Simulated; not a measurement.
# Si3Zr2S7, r2SCAN: a self-consistent calculation at fixed positions

Program: an electronic-structure code (development build), plane waves with its own PAW datasets. The cell is a known structure type with other elements put in, at an estimated volume. It was generated, and needn't be a real material.

## Input

Lengths are in Å, energies in eV and positions fractional. Keys for the starting density, mixing and convergence are left out.

```yaml
crystal:
  lattice:
    - [0.0, 4.605009, 0.0]
    - [4.605009, 0.0, 0.0]
    - [2.302505, 2.302505, -11.747689]
  atoms:
    - { symbol: Si, position: [0.0, 0.0, 0.0] }
    - { symbol: Si, position: [0.1818, 0.1818, 0.6364] }
    - { symbol: Si, position: [0.8182, 0.8182, 0.3636] }
    - { symbol: Zr, position: [0.40042, 0.40042, 0.19916] }
    - { symbol: Zr, position: [0.59958, 0.59958, 0.80084] }
    - { symbol: S, position: [0.9048, 0.4048, 0.1904] }
    - { symbol: S, position: [0.4048, 0.9048, 0.1904] }
    - { symbol: S, position: [0.0952, 0.5952, 0.8096] }
    - { symbol: S, position: [0.5952, 0.0952, 0.8096] }
    - { symbol: S, position: [0.3023, 0.3023, 0.3954] }
    - { symbol: S, position: [0.6977, 0.6977, 0.6046] }
    - { symbol: S, position: [0.5, 0.5, 0.0] }
kpoints:
  mp_grid: { grid: [4, 4, 2], shift: [0.0, 0.0, 0.0] }
magnetization:
  spin_polarized: false
scf:
  occupations: { method: fermi_dirac }
  lower_state_search: "off"
hamiltonian:
  pseudopotentials: { kind: paw }
  xc: r2scan
basis:
  ecutwfc: 500
```

## Result

- Free energy: -16646.8499 eV per cell, -1387.2375 eV per atom (its zero depends on the PAW datasets)
- Energy extrapolated to zero smearing: -16646.8077 eV per cell
- Valence electrons: 78
- k-points at the start of the run: 14
- Spin: not polarised

Electrons near each atom are the smooth valence density's integral over a sphere (radii in Å: Si 1.40, Zr 1.40, S 1.32). The spheres may overlap, only waves up to 11 Å⁻¹ are summed, and the values aren't ionic charges.

| Atom | Electrons |
|---|---|
| Si 1 | 2.35 |
| Si 2 | 2.40 |
| Si 3 | 2.40 |
| Zr 4 | 10.82 |
| Zr 5 | 10.82 |
| S 6 | 5.63 |
| S 7 | 5.63 |
| S 8 | 5.63 |
| S 9 | 5.63 |
| S 10 | 5.33 |
| S 11 | 5.33 |
| S 12 | 5.57 |

Long-wave Fourier components of the smooth valence density, as its integral over the cell times exp(-iG·r), in electrons:

| h k l | d, Å | Re | Im |
|---|---|---|---|
| 0 0 1 | 11.748 | 11.0 | 0.00 |
| 0 0 2 | 5.874 | -20.5 | 0.00 |
| 0 1 0 | 4.519 | -17.0 | 0.00 |
| 0 1 1 | 4.519 | -17.0 | 0.00 |
| 1 0 0 | 4.519 | -17.0 | 0.00 |
| 1 0 1 | 4.519 | -17.0 | 0.00 |
| 0 1 2 | 3.970 | 5.61 | 0.00 |
| 1 0 2 | 3.970 | 5.61 | 0.00 |
| 0 1 -1 | 3.970 | 5.61 | 0.00 |
| 1 0 -1 | 3.970 | 5.61 | 0.00 |
| 0 0 3 | 3.916 | -15.0 | 0.00 |
| 0 1 3 | 3.289 | 6.81 | 0.00 |
| 0 1 -2 | 3.289 | 6.81 | 0.00 |
| 1 0 3 | 3.289 | 6.81 | 0.00 |

This state isn't known to be the ground state.
